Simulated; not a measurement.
# Fe4Ir4, r2SCAN: a self-consistent calculation at fixed positions

Program: an electronic-structure code (development build), plane waves with its own PAW datasets. The cell is a known structure type with other elements put in, at an estimated volume. It was generated, and needn't be a real material.

## Input

Lengths are in Å, energies in eV and positions fractional. Keys for the starting density, mixing and convergence are left out.

```yaml
crystal:
  lattice:
    - [4.60518, 0.0, 0.0]
    - [0.0, 4.60518, 0.0]
    - [0.0, 0.0, 4.60518]
  atoms:
    - { symbol: Fe, position: [0.14, 0.14, 0.14] }
    - { symbol: Fe, position: [0.36, 0.86, 0.64] }
    - { symbol: Fe, position: [0.64, 0.36, 0.86] }
    - { symbol: Fe, position: [0.86, 0.64, 0.36] }
    - { symbol: Ir, position: [0.84, 0.84, 0.84] }
    - { symbol: Ir, position: [0.66, 0.16, 0.34] }
    - { symbol: Ir, position: [0.34, 0.66, 0.16] }
    - { symbol: Ir, position: [0.16, 0.34, 0.66] }
kpoints:
  mp_grid: { grid: [4, 4, 4], shift: [0.5, 0.5, 0.5] }
magnetization:
  spin_polarized: false
scf:
  occupations: { method: fermi_dirac, width: 0.0905 }
  lower_state_search: "off"
hamiltonian:
  pseudopotentials: { kind: paw }
  xc: r2scan
basis:
  ecutwfc: 500
```

## Result

- Free energy: -65734.0307 eV per cell, -8216.7538 eV per atom (its zero depends on the PAW datasets)
- Energy extrapolated to zero smearing: -65733.8601 eV per cell
- Valence electrons: 132
- k-points at the start of the run: 4
- Spin: not polarised

Electrons near each atom are the smooth valence density's integral over a sphere (radii in Å: Fe 1.40, Ir 1.40). The spheres may overlap, only waves up to 11 Å⁻¹ are summed, and the values aren't ionic charges.

| Atom | Electrons |
|---|---|
| Fe 1 | 16.52 |
| Fe 2 | 16.52 |
| Fe 3 | 16.52 |
| Fe 4 | 16.52 |
| Ir 5 | 16.37 |
| Ir 6 | 16.37 |
| Ir 7 | 16.37 |
| Ir 8 | 16.37 |

Long-wave Fourier components of the smooth valence density, as its integral over the cell times exp(-iG·r), in electrons:

| h k l | d, Å | Re | Im |
|---|---|---|---|
| 0 1 1 | 3.256 | 0.00 | -4.19 |
| 0 1 -1 | 3.256 | 0.00 | -4.19 |
| 1 0 1 | 3.256 | 0.00 | -4.19 |
| 1 0 -1 | 3.256 | 0.00 | 4.19 |
| 1 1 0 | 3.256 | 0.00 | -4.19 |
| 1 -1 0 | 3.256 | 0.00 | -4.19 |
| 1 1 1 | 2.659 | 16.4 | -1.58 |
| 1 1 -1 | 2.659 | 16.4 | 1.58 |
| 1 -1 1 | 2.659 | 16.4 | 1.58 |
| 1 -1 -1 | 2.659 | 16.4 | -1.58 |
| 0 0 2 | 2.303 | -19.3 | 0.00 |
| 0 2 0 | 2.303 | -19.3 | 0.00 |
| 2 0 0 | 2.303 | -19.3 | 0.00 |
| 0 1 2 | 2.059 | 0.00 | -10.0 |

This state isn't known to be the ground state.
